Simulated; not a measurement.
# B2O4, PBE: a self-consistent calculation at fixed positions

Program: an electronic-structure code (development build), plane waves with its own PAW datasets. The cell is a known structure type with other elements put in, at an estimated volume. It was generated, and needn't be a real material.

## Input

Lengths are in Å, energies in eV and positions fractional. Keys for the starting density, mixing and convergence are left out.

```yaml
crystal:
  lattice:
    - [4.318032, 0.0, 0.0]
    - [0.0, 4.318032, 0.0]
    - [0.0, 0.0, 2.506388]
  atoms:
    - { symbol: B, position: [0.0, 0.0, 0.0] }
    - { symbol: B, position: [0.5, 0.5, 0.5] }
    - { symbol: O, position: [0.3018, 0.3018, 0.0] }
    - { symbol: O, position: [0.1982, 0.8018, 0.5] }
    - { symbol: O, position: [0.6982, 0.6982, 0.0] }
    - { symbol: O, position: [0.8018, 0.1982, 0.5] }
kpoints:
  mp_grid: { grid: [4, 4, 7], shift: [0.0, 0.0, 0.0] }
magnetization:
  spin_polarized: false
scf:
  occupations: { method: fermi_dirac, width: 0.1345 }
  lower_state_search: "off"
hamiltonian:
  pseudopotentials: { kind: paw }
  xc: pbe
basis:
  ecutwfc: 420
```

## Result

- Free energy: -2575.0431 eV per cell, -429.1738 eV per atom (its zero depends on the PAW datasets)
- Energy extrapolated to zero smearing: -2574.9098 eV per cell
- Valence electrons: 30
- k-points at the start of the run: 24
- Spin: not polarised

Electrons near each atom are the smooth valence density's integral over a sphere (radii in Å: B 1.15, O 0.95). The spheres may overlap, only waves up to 11 Å⁻¹ are summed, and the values aren't ionic charges.

| Atom | Electrons |
|---|---|
| B 1 | 2.99 |
| B 2 | 2.99 |
| O 3 | 5.57 |
| O 4 | 5.57 |
| O 5 | 5.57 |
| O 6 | 5.57 |

Long-wave Fourier components of the smooth valence density, as its integral over the cell times exp(-iG·r), in electrons:

| h k l | d, Å | Re | Im |
|---|---|---|---|
| 1 1 0 | 3.053 | 3.99 | 0.00 |
| 1 -1 0 | 3.053 | 3.99 | 0.00 |
| 0 1 1 | 2.168 | -3.20 | 0.00 |
| 0 1 -1 | 2.168 | -3.20 | 0.00 |
| 1 0 1 | 2.168 | -3.20 | 0.00 |
| 1 0 -1 | 2.168 | -3.20 | 0.00 |
| 0 2 0 | 2.159 | -9.35 | 0.00 |
| 2 0 0 | 2.159 | -9.35 | 0.00 |
| 1 1 1 | 1.937 | -10.2 | 0.00 |
| 1 1 -1 | 1.937 | -10.2 | 0.00 |
| 1 -1 1 | 1.937 | 10.2 | 0.00 |
| 1 -1 -1 | 1.937 | 10.2 | 0.00 |
| 1 2 0 | 1.931 | 6.58 | 0.00 |
| 1 -2 0 | 1.931 | -6.58 | 0.00 |

This state isn't known to be the ground state.
